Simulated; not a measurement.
# Ca3NSb, a composed functional: a self-consistent calculation at fixed positions

Program: an electronic-structure code (development build), plane waves with its own PAW datasets. The cell is a known structure type with other elements put in, then strained and with its atoms displaced. It was generated, and needn't be a real material.

## Input

Lengths are in Å, energies in eV and positions fractional. Keys for the starting density, mixing and convergence are left out.

```yaml
crystal:
  lattice:
    - [5.001218, -0.133847, 0.023022]
    - [-0.133847, 4.802092, -0.078903]
    - [0.023022, -0.078903, 4.647043]
  atoms:
    - { symbol: Ca, position: [0.986868, 0.482484, 0.517694] }
    - { symbol: Ca, position: [0.477222, 0.000755, 0.511161] }
    - { symbol: Ca, position: [0.487952, 0.511304, 0.998058] }
    - { symbol: "N", position: [0.51203, 0.506943, 0.501124] }
    - { symbol: Sb, position: [0.008485, 0.002015, 0.000689] }
kpoints:
  mp_grid: { grid: [4, 4, 4], shift: [0.0, 0.0, 0.5] }
magnetization:
  spin_polarized: false
scf:
  occupations: { method: gaussian, width: 0.183 }
  lower_state_search: "off"
hamiltonian:
  pseudopotentials: { kind: paw }
  xc: { exchange: r2scan, correlation: pbesol }
basis:
  ecutwfc: 500
```

## Result

- Free energy: -12376.1983 eV per cell, -2475.2397 eV per atom (its zero depends on the PAW datasets)
- Energy extrapolated to zero smearing: -12376.1983 eV per cell
- Valence electrons: 50
- k-points at the start of the run: 32
- Spin: not polarised

Electrons near each atom are the smooth valence density's integral over a sphere (radii in Å: Ca 1.40, N 1.02, Sb 1.40). The spheres may overlap, only waves up to 11 Å⁻¹ are summed, and the values aren't ionic charges.

| Atom | Electrons |
|---|---|
| Ca 1 | 8.50 |
| Ca 2 | 8.54 |
| Ca 3 | 8.60 |
| N 4 | 4.85 |
| Sb 5 | 13.26 |

Long-wave Fourier components of the smooth valence density, as its integral over the cell times exp(-iG·r), in electrons:

| h k l | d, Å | Re | Im |
|---|---|---|---|
| 1 0 0 | 4.995 | -0.07 | -1.36 |
| 0 1 0 | 4.795 | -0.11 | -0.28 |
| 0 0 1 | 4.645 | -0.15 | 1.43 |
| 1 -1 0 | 3.557 | 8.09 | -0.39 |
| 1 0 1 | 3.416 | 7.78 | -0.83 |
| 0 1 -1 | 3.393 | 7.62 | 1.23 |
| 1 0 -1 | 3.388 | 7.69 | -1.05 |
| 1 1 0 | 3.369 | 7.82 | -3.13 |
| 0 1 1 | 3.283 | 7.51 | 0.44 |
| 1 -1 1 | 2.866 | 21.2 | 0.29 |
| 1 -1 -1 | 2.784 | 20.6 | 2.07 |
| 1 1 -1 | 2.750 | 20.2 | 2.47 |
| 1 1 1 | 2.704 | 20.2 | 0.70 |
| 2 0 0 | 2.498 | 24.2 | 1.58 |

This state isn't known to be the ground state.
